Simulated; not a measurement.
# P4Sb4Sm2, BLYP: a self-consistent calculation at fixed positions

Program: an electronic-structure code (development build), plane waves with its own PAW datasets. The cell is a slab in vacuum. It was generated, and needn't be a real material.

## Input

Lengths are in Å, energies in eV and positions fractional. Keys for the starting density, mixing and convergence are left out.

```yaml
crystal:
  lattice:
    - [15.010546, 0.0, 0.0]
    - [0.720328, 4.531729, 0.0]
    - [0.0, 0.0, 12.765649]
  atoms:
    - { symbol: P, position: [0.04875, 0.417762, 0.073663] }
    - { symbol: P, position: [0.586483, 0.714742, 0.244359] }
    - { symbol: P, position: [0.29485, 0.828722, 0.128353] }
    - { symbol: P, position: [0.822995, 0.066014, 0.279432] }
    - { symbol: Sb, position: [0.229244, 0.368083, 0.046755] }
    - { symbol: Sb, position: [0.738563, 0.621791, 0.182305] }
    - { symbol: Sb, position: [0.575664, 0.746554, 0.022809] }
    - { symbol: Sb, position: [0.121287, 0.924493, 0.187411] }
    - { symbol: Sm, position: [0.890199, 0.018815, 0.025008] }
    - { symbol: Sm, position: [0.428773, 0.302495, 0.190561] }
kpoints:
  mp_grid: { grid: [2, 4, 1], shift: [0.5, 0.0, 0.0] }
magnetization:
  spin_polarized: false
scf:
  occupations: { method: methfessel_paxton, width: 0.0209 }
  lower_state_search: "off"
hamiltonian:
  pseudopotentials: { kind: paw }
  xc: blyp
basis:
  ecutwfc: 420
```

## Result

- Free energy: -45562.9674 eV per cell, -4556.2967 eV per atom (its zero depends on the PAW datasets)
- Energy extrapolated to zero smearing: -45562.9668 eV per cell
- Valence electrons: 112
- k-points at the start of the run: 4
- Spin: not polarised

Electrons near each atom are the smooth valence density's integral over a sphere (radii in Å: P 1.39, Sb 1.40, Sm 1.40). The spheres may overlap, only waves up to 11 Å⁻¹ are summed, and the values aren't ionic charges.

| Atom | Electrons |
|---|---|
| P 1 | 4.24 |
| P 2 | 4.34 |
| P 3 | 4.41 |
| P 4 | 4.01 |
| Sb 5 | 13.02 |
| Sb 6 | 13.04 |
| Sb 7 | 12.93 |
| Sb 8 | 12.93 |
| Sm 9 | 13.61 |
| Sm 10 | 13.60 |

Long-wave Fourier components of the smooth valence density, as its integral over the cell times exp(-iG·r), in electrons:

| h k l | d, Å | Re | Im |
|---|---|---|---|
| 1 0 0 | 14.824 | -2.37 | 0.64 |
| 0 0 1 | 12.766 | 67.0 | -64.4 |
| 1 0 1 | 9.673 | 0.58 | 1.03 |
| 1 0 -1 | 9.673 | 2.43 | -7.20 |
| 2 0 0 | 7.412 | -7.09 | -6.05 |
| 2 0 1 | 6.410 | -7.00 | 3.00 |
| 2 0 -1 | 6.410 | 1.43 | -11.0 |
| 0 0 2 | 6.383 | 3.03 | -49.4 |
| 1 0 2 | 5.862 | -2.22 | -0.39 |
| 1 0 -2 | 5.862 | 15.7 | -1.13 |
| 3 0 0 | 4.941 | -18.4 | 3.69 |
| 2 0 2 | 4.837 | -1.32 | 7.87 |
| 2 0 -2 | 4.837 | 7.80 | -5.55 |
| 3 0 1 | 4.608 | -29.3 | 29.0 |

A later search on this cell and these settings reached a state 2.2 meV per atom lower, so the state above isn't the ground state.
